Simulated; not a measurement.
# O3VCu, PBE: a self-consistent calculation at fixed positions

Program: an electronic-structure code (development build), plane waves with its own PAW datasets. The cell matches entry 1526340 of the Crystallography Open Database, at 1.015 times its volume per atom.

## Input

Lengths are in Å, energies in eV and positions fractional. Keys for the starting density, mixing and convergence are left out.

```yaml
crystal:
  lattice:
    - [4.98989958, 0.0, 0.0]
    - [2.3862386, 4.87738913, 0.0]
    - [-2.41852229, 1.15253353, 4.150956]
  atoms:
    - { symbol: O, position: [0.3546, 0.2248, 0.9717] }
    - { symbol: V, position: [0.2087, 0.9368, 0.852], spin: 2, spin_axis: [1.0, 0.0, 0.0] }
    - { symbol: O, position: [0.0112, 0.7636, 0.5628] }
    - { symbol: O, position: [0.2734, 0.7679, 0.2073] }
    - { symbol: Cu, position: [0.2214, 0.429, 0.3612], spin: 1, spin_axis: [-0.5, 0.86602, 0.0] }
kpoints:
  mp_grid: { grid: [5, 4, 4], shift: [0.0, 0.5, 0.5] }
magnetization:
  noncollinear: true
  spin_orbit: false
scf:
  occupations: { method: fermi_dirac, width: 0.0467 }
hamiltonian:
  pseudopotentials: { kind: paw }
  xc: pbe
basis:
  ecutwfc: 420
```

## Result

- Free energy: -11235.2820 eV per cell, -2247.0564 eV per atom (its zero depends on the PAW datasets)
- Energy extrapolated to zero smearing: -11235.2732 eV per cell
- Valence electrons: 50
- k-points at the start of the run: 40
- Spin: spinor wavefunctions
- Total spin moment of the cell: about (0.0, 0.0, 0.0) μB

Electrons near each atom are the smooth valence density's integral over a sphere (radii in Å: O 0.95, V 1.40, Cu 1.40). The spheres may overlap, only waves up to 11 Å⁻¹ are summed, and the values aren't ionic charges. The spin moments are the program's own, under a smooth weight round each atom that overlaps its neighbours', so an atom can show some of a neighbour's spin and they needn't add up to the total.

| Atom | Electrons | Spin moment (x, y, z), μB |
|---|---|---|
| O 1 | 5.42 | -0.06, 0.00, 0.00 |
| V 2 | 12.69 | 0.23, -0.01, 0.00 |
| O 3 | 5.51 | -0.04, 0.00, 0.00 |
| O 4 | 5.52 | -0.04, 0.00, 0.00 |
| Cu 5 | 17.94 | -0.11, 0.01, 0.00 |

Long-wave Fourier components of the smooth valence density, as the integral over the cell of the density times exp(-iG·r), in electrons:

| h k l | d, Å | Re | Im |
|---|---|---|---|
| 0 1 0 | 4.700 | -3.65 | 2.21 |
| 0 0 1 | 4.151 | -2.84 | -6.74 |
| 1 0 -1 | 4.111 | 0.20 | -2.59 |
| 1 1 0 | 4.110 | -2.32 | 11.8 |
| 1 0 0 | 3.766 | 6.46 | -33.9 |
| 1 1 -1 | 3.645 | -6.37 | -21.2 |
| 0 1 1 | 3.630 | 10.3 | 15.4 |
| 0 1 -1 | 2.766 | 16.7 | -16.3 |
| 1 -1 -1 | 2.736 | -20.2 | -13.3 |
| 1 2 0 | 2.688 | 17.4 | -1.54 |
| 1 1 1 | 2.506 | 14.7 | -6.76 |
| 2 1 -1 | 2.494 | -13.3 | -4.31 |
| 1 0 -2 | 2.470 | -18.2 | 3.52 |
| 1 -1 0 | 2.409 | 1.32 | -0.77 |

This state isn't known to be the ground state.
